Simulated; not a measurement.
# Au4Sr2O8, r2SCAN: a self-consistent calculation at fixed positions

Program: an electronic-structure code (development build), plane waves with its own PAW datasets. The cell is disordered. It was generated, and needn't be a real material.

## Input

Lengths are in Å, energies in eV and positions fractional. Keys for the starting density, mixing and convergence are left out.

```yaml
crystal:
  lattice:
    - [5.780874, 0.249328, -0.297711]
    - [0.497412, 5.377484, 0.202359]
    - [0.043716, 0.625405, 6.743169]
  atoms:
    - { symbol: Au, position: [0.23885, 0.40037, 0.499332] }
    - { symbol: Au, position: [0.410092, 0.079561, 0.835068] }
    - { symbol: Au, position: [0.863019, 0.167927, 0.4288] }
    - { symbol: Au, position: [0.971885, 0.045626, 0.056823] }
    - { symbol: Sr, position: [0.621221, 0.541436, 0.072402] }
    - { symbol: Sr, position: [0.662193, 0.680089, 0.562106] }
    - { symbol: O, position: [0.110207, 0.880028, 0.640995] }
    - { symbol: O, position: [0.168635, 0.655535, 0.101332] }
    - { symbol: O, position: [0.32179, 0.816193, 0.275285] }
    - { symbol: O, position: [0.034914, 0.784626, 0.366013] }
    - { symbol: O, position: [0.412137, 0.123032, 0.292358] }
    - { symbol: O, position: [0.062903, 0.374915, 0.198927] }
    - { symbol: O, position: [0.027085, 0.462378, 0.870408] }
    - { symbol: O, position: [0.782749, 0.110739, 0.753396] }
kpoints:
  mp_grid: { grid: [3, 4, 3], shift: [0.5, 0.0, 0.5] }
magnetization:
  spin_polarized: false
scf:
  occupations: { method: fermi_dirac }
  lower_state_search: "off"
hamiltonian:
  pseudopotentials: { kind: paw }
  xc: r2scan
basis:
  ecutwfc: 500
```

## Result

- Free energy: -64286.9652 eV per cell, -4591.9261 eV per atom (its zero depends on the PAW datasets)
- Energy extrapolated to zero smearing: -64286.8193 eV per cell
- Valence electrons: 144
- k-points at the start of the run: 19
- Spin: not polarised

Electrons near each atom are the smooth valence density's integral over a sphere (radii in Å: Au 1.40, Sr 1.40, O 0.95). The spheres may overlap, only waves up to 11 Å⁻¹ are summed, and the values aren't ionic charges.

| Atom | Electrons |
|---|---|
| Au 1 | 17.75 |
| Au 2 | 17.69 |
| Au 3 | 17.90 |
| Au 4 | 17.75 |
| Sr 5 | 8.02 |
| Sr 6 | 8.02 |
| O 7 | 5.34 |
| O 8 | 5.39 |
| O 9 | 5.41 |
| O 10 | 5.45 |
| O 11 | 5.37 |
| O 12 | 5.47 |
| O 13 | 5.34 |
| O 14 | 5.46 |

Long-wave Fourier components of the smooth valence density, as the integral over the cell of the density times exp(-iG·r), in electrons:

| h k l | d, Å | Re | Im |
|---|---|---|---|
| 0 0 1 | 6.703 | -7.41 | -8.84 |
| 1 0 0 | 5.733 | 21.6 | -13.1 |
| 0 1 0 | 5.306 | 17.5 | -21.2 |
| 1 0 -1 | 4.489 | 1.11 | 16.3 |
| 0 1 1 | 4.468 | 14.1 | 11.7 |
| 1 0 1 | 4.235 | -2.68 | -12.8 |
| 1 1 0 | 4.196 | 6.61 | 2.97 |
| 0 1 -1 | 3.909 | 7.53 | -1.79 |
| 1 1 1 | 3.665 | -1.55 | -27.5 |
| 1 -1 0 | 3.649 | -0.55 | 13.2 |
| 1 1 -1 | 3.458 | 3.81 | 7.35 |
| 1 -1 -1 | 3.398 | -13.0 | -12.2 |
| 0 0 2 | 3.352 | 13.9 | 6.63 |
| 1 -1 1 | 3.041 | 6.98 | -15.4 |

This state isn't known to be the ground state.
